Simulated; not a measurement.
# Li3Ge2Zr, r2SCAN: a self-consistent calculation at fixed positions

Program: an electronic-structure code (development build), plane waves with its own PAW datasets. The cell is a crystal's, with a point defect. It was generated, and needn't be a real material.

## Input

Lengths are in Å, energies in eV and positions fractional. Keys for the starting density, mixing and convergence are left out.

```yaml
crystal:
  lattice:
    - [4.719508, -0.011973, 0.010028]
    - [-2.370123, 4.101143, -0.010148]
    - [-2.350338, 1.363428, 6.053421]
  atoms:
    - { symbol: Li, position: [0.761492, 0.222531, 0.354296] }
    - { symbol: Li, position: [0.930767, 0.049962, 0.785362] }
    - { symbol: Li, position: [0.088316, 0.949594, 0.23864] }
    - { symbol: Ge, position: [0.623138, 0.365487, 0.908365] }
    - { symbol: Ge, position: [0.374068, 0.619723, 0.09922] }
    - { symbol: Zr, position: [0.475649, 0.486957, 0.494987] }
kpoints:
  mp_grid: { grid: [5, 5, 3], shift: [0.0, 0.5, 0.0] }
magnetization:
  spin_polarized: false
scf:
  occupations: { method: fermi_dirac }
  lower_state_search: "off"
hamiltonian:
  pseudopotentials: { kind: paw }
  xc: r2scan
basis:
  ecutwfc: 500
```

## Result

- Free energy: -13414.0752 eV per cell, -2235.6792 eV per atom (its zero depends on the PAW datasets)
- Energy extrapolated to zero smearing: -13414.0001 eV per cell
- Valence electrons: 49
- k-points at the start of the run: 38
- Spin: not polarised

Electrons near each atom are the smooth valence density's integral over a sphere (radii in Å: Li 1.40, Ge 1.40, Zr 1.40). The spheres may overlap, only waves up to 11 Å⁻¹ are summed, and the values aren't ionic charges.

| Atom | Electrons |
|---|---|
| Li 1 | 2.87 |
| Li 2 | 2.62 |
| Li 3 | 2.70 |
| Ge 4 | 12.91 |
| Ge 5 | 12.95 |
| Zr 6 | 10.10 |

Long-wave Fourier components of the smooth valence density, as its integral over the cell times exp(-iG·r), in electrons:

| h k l | d, Å | Re | Im |
|---|---|---|---|
| 0 0 1 | 6.060 | 10.0 | -2.87 |
| 0 1 0 | 3.997 | -18.8 | -3.47 |
| 1 -1 -1 | 3.994 | -16.2 | -2.03 |
| 1 0 0 | 3.983 | -19.5 | 0.59 |
| 1 -1 0 | 3.743 | 7.91 | 0.84 |
| 0 1 1 | 3.730 | 3.48 | 1.57 |
| 1 0 -1 | 3.719 | 3.88 | -0.39 |
| 0 1 -1 | 3.046 | -12.6 | 0.23 |
| 1 0 1 | 3.040 | -13.3 | 0.36 |
| 1 -1 -2 | 3.036 | -13.2 | 1.28 |
| 0 0 2 | 3.030 | 8.56 | 2.35 |
| 1 -1 1 | 2.727 | 4.22 | 0.14 |
| 0 1 2 | 2.716 | 1.27 | 0.35 |
| 1 0 -2 | 2.711 | 1.38 | -0.75 |

This state isn't known to be the ground state.
